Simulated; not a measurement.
# KCd4P3, a composed functional: a self-consistent calculation at fixed positions

Program: an electronic-structure code (development build), plane waves with its own PAW datasets. The cell is strained, with displaced atoms. It was generated, and needn't be a real material.

## Input

Lengths are in Å, energies in eV and positions fractional. Keys for the starting density, mixing and convergence are left out.

```yaml
crystal:
  lattice:
    - [4.247645, -0.05183, -0.034065]
    - [-2.168708, 3.830817, 0.122429]
    - [-2.231069, 1.623912, 11.826168]
  atoms:
    - { symbol: K, position: [0.493777, 0.488071, 0.501651] }
    - { symbol: Cd, position: [0.101039, 0.921414, 0.26864] }
    - { symbol: Cd, position: [0.914395, 0.080398, 0.73321] }
    - { symbol: Cd, position: [0.313118, 0.711055, 0.90009] }
    - { symbol: Cd, position: [0.714667, 0.31172, 0.094542] }
    - { symbol: P, position: [0.212715, 0.737249, 0.694518] }
    - { symbol: P, position: [0.784156, 0.227384, 0.312559] }
    - { symbol: P, position: [0.989167, 0.989609, 0.999229] }
kpoints:
  mp_grid: { grid: [5, 5, 2], shift: [0.5, 0.5, 0.0] }
magnetization:
  spin_polarized: false
scf:
  occupations: { method: fermi_dirac }
  lower_state_search: "off"
hamiltonian:
  pseudopotentials: { kind: paw }
  xc: { exchange: slater, correlation: pbe }
basis:
  ecutwfc: 420
```

## Result

- Free energy: -35862.2676 eV per cell, -4482.7834 eV per atom (its zero depends on the PAW datasets)
- Energy extrapolated to zero smearing: -35862.2648 eV per cell
- Valence electrons: 104
- k-points at the start of the run: 26
- Spin: not polarised

Electrons near each atom are the smooth valence density's integral over a sphere (radii in Å: K 1.40, Cd 1.40, P 1.39). The spheres may overlap, only waves up to 11 Å⁻¹ are summed, and the values aren't ionic charges.

| Atom | Electrons |
|---|---|
| K 1 | 7.84 |
| Cd 2 | 18.83 |
| Cd 3 | 18.85 |
| Cd 4 | 18.80 |
| Cd 5 | 18.74 |
| P 6 | 4.53 |
| P 7 | 4.46 |
| P 8 | 4.34 |

Long-wave Fourier components of the smooth valence density, as its integral over the cell times exp(-iG·r), in electrons:

| h k l | d, Å | Re | Im |
|---|---|---|---|
| 0 0 1 | 11.759 | 20.2 | 0.74 |
| 0 0 2 | 5.880 | -17.0 | 0.96 |
| 0 0 3 | 3.920 | 3.82 | -0.69 |
| 0 1 1 | 3.758 | -9.19 | 1.33 |
| 0 1 0 | 3.756 | 14.1 | 0.29 |
| 1 -1 -1 | 3.739 | 12.4 | -0.50 |
| 1 0 0 | 3.656 | 13.6 | -0.45 |
| 1 -1 0 | 3.633 | -6.82 | 0.08 |
| 1 0 -1 | 3.584 | -6.58 | 2.18 |
| 1 -1 -2 | 3.498 | 1.14 | -0.15 |
| 0 1 2 | 3.425 | -57.3 | 1.65 |
| 0 1 -1 | 3.421 | 3.69 | 0.42 |
| 1 0 1 | 3.406 | 1.54 | 0.70 |
| 1 -1 1 | 3.253 | -55.4 | 1.21 |

This state isn't known to be the ground state.
